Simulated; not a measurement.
# C2OH2, r2SCAN: a self-consistent calculation at fixed positions

Program: an electronic-structure code (development build), plane waves with its own PAW datasets. The system is an isolated atom, molecule or cluster in a periodic box.

## Input

Lengths are in Å, energies in eV and positions fractional. Keys for the starting density, mixing and convergence are left out.

```yaml
crystal:
  lattice:
    - [8.936273, 0.0, 0.0]
    - [0.0, 12.364236, 0.0]
    - [0.0, 0.0, 8.850062]
  atoms:
    - { symbol: C, position: [0.478882665, 0.484091821, 0.461123079], spin: 1.0 }
    - { symbol: O, position: [0.542127, 0.402567502, 0.545571742] }
    - { symbol: C, position: [0.495322524, 0.586333246, 0.523849986], spin: 1.0 }
    - { symbol: H, position: [0.476452378, 0.342915808, 0.525498604] }
    - { symbol: H, position: [0.457873, 0.657084192, 0.454428258] }
kpoints:
  mp_grid: { grid: [1, 1, 1], shift: [0.0, 0.0, 0.0] }
magnetization:
  spin_polarized: true
scf:
  occupations: { method: gaussian, width: 0.045 }
hamiltonian:
  pseudopotentials: { kind: paw }
  xc: r2scan
basis:
  ecutwfc: 500
```

## Result

- Free energy: -1097.7894 eV per cell, -219.5579 eV per atom (its zero depends on the PAW datasets)
- Energy extrapolated to zero smearing: -1097.7894 eV per cell
- Valence electrons: 16
- k-points at the start of the run: 1
- Spin: collinear
- Total spin moment of the cell: about 0.0 μB

Electrons near each atom are the smooth valence density's integral over a sphere (radii in Å: C 1.06, O 0.95, H 0.66). The spheres may overlap, only waves up to 11 Å⁻¹ are summed, and the values aren't ionic charges. The spin moments are the program's own, from other spheres that don't overlap.

| Atom | Electrons | Spin moment, μB |
|---|---|---|
| C 1 | 4.32 | -0.23 |
| O 2 | 5.98 | -0.04 |
| C 3 | 4.01 | 0.15 |
| H 4 | 1.08 | 0.00 |
| H 5 | 0.81 | 0.01 |

Long-wave Fourier components of the smooth valence density, as its integral over the cell times exp(-iG·r), in electrons:

| h k l | d, Å | Re | Im |
|---|---|---|---|
| 0 1 0 | 12.364 | -13.1 | -1.67 |
| 1 0 0 | 8.936 | -14.8 | 0.63 |
| 0 0 1 | 8.850 | -14.6 | 1.23 |
| 1 1 0 | 7.243 | 13.2 | 1.08 |
| 1 -1 0 | 7.243 | 11.1 | -2.04 |
| 0 1 1 | 7.197 | 12.9 | 0.66 |
| 0 1 -1 | 7.197 | 11.1 | 2.43 |
| 1 0 1 | 6.288 | 13.0 | -1.74 |
| 1 0 -1 | 6.288 | 14.1 | 0.56 |
| 0 2 0 | 6.182 | 6.47 | 2.73 |
| 1 1 1 | 5.605 | -12.5 | 0.07 |
| 1 1 -1 | 5.605 | -11.7 | -2.04 |
| 1 -1 1 | 5.605 | -8.91 | 2.49 |
| 1 -1 -1 | 5.605 | -11.4 | 1.28 |

This state isn't known to be the ground state.
